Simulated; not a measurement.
# Se4SnCdNi2, BLYP: a self-consistent calculation at fixed positions

Program: an electronic-structure code (development build), plane waves with its own PAW datasets. The cell is a known structure type with other elements put in, then strained and with its atoms displaced. It was generated, and needn't be a real material.

## Input

Lengths are in Å, energies in eV and positions fractional. Keys for the starting density, mixing and convergence are left out.

```yaml
crystal:
  lattice:
    - [0.004092, 5.613598, -0.001656]
    - [5.63448, 0.004092, 0.00451]
    - [2.814877, 2.810463, -5.497894]
  atoms:
    - { symbol: Se, position: [0.400728, 0.393424, 0.728928] }
    - { symbol: Se, position: [0.639492, 0.133125, 0.26658] }
    - { symbol: Se, position: [0.891936, 0.872952, 0.716648] }
    - { symbol: Se, position: [0.129875, 0.553428, 0.288373] }
    - { symbol: Sn, position: [0.498275, 0.503959, 0.001306] }
    - { symbol: Cd, position: [0.996297, 0.97412, 0.028479] }
    - { symbol: Ni, position: [0.741247, 0.235168, 0.481682] }
    - { symbol: Ni, position: [0.232613, 0.790206, 0.453629] }
kpoints:
  mp_grid: { grid: [4, 4, 4], shift: [0.0, 0.0, 0.5] }
magnetization:
  spin_polarized: false
scf:
  occupations: { method: fermi_dirac }
  lower_state_search: "off"
hamiltonian:
  pseudopotentials: { kind: paw }
  xc: blyp
basis:
  ecutwfc: 420
```

## Result

- Free energy: -47927.7536 eV per cell, -5990.9692 eV per atom (its zero depends on the PAW datasets)
- Energy extrapolated to zero smearing: -47927.6426 eV per cell
- Valence electrons: 134
- k-points at the start of the run: 32
- Spin: not polarised

Electrons near each atom are the smooth valence density's integral over a sphere (radii in Å: Se 1.40, Sn 1.40, Cd 1.40, Ni 1.38). The spheres may overlap, only waves up to 11 Å⁻¹ are summed, and the values aren't ionic charges.

| Atom | Electrons |
|---|---|
| Se 1 | 15.16 |
| Se 2 | 15.56 |
| Se 3 | 15.29 |
| Se 4 | 15.43 |
| Sn 5 | 12.66 |
| Cd 6 | 18.87 |
| Ni 7 | 18.08 |
| Ni 8 | 17.73 |

Long-wave Fourier components of the smooth valence density, as its integral over the cell times exp(-iG·r), in electrons:

| h k l | d, Å | Re | Im |
|---|---|---|---|
| 0 0 1 | 5.499 | -13.0 | -9.70 |
| 0 1 0 | 5.018 | 6.29 | -1.79 |
| 0 1 1 | 5.011 | -2.12 | 0.91 |
| 1 0 1 | 5.001 | 0.41 | -4.15 |
| 1 0 0 | 4.999 | 6.94 | 1.50 |
| 1 1 1 | 3.980 | -4.63 | -6.81 |
| 1 -1 0 | 3.974 | -2.75 | -2.37 |
| 1 1 0 | 3.225 | 51.5 | 46.6 |
| 1 -1 1 | 3.223 | 54.4 | 48.1 |
| 1 1 2 | 3.223 | 47.2 | -35.7 |
| 1 -1 -1 | 3.219 | 42.9 | -44.7 |
| 0 1 -1 | 3.075 | 4.61 | 4.19 |
| 0 1 2 | 3.071 | 9.90 | -2.30 |
| 1 0 2 | 3.070 | 13.7 | -2.20 |

This state isn't known to be the ground state.
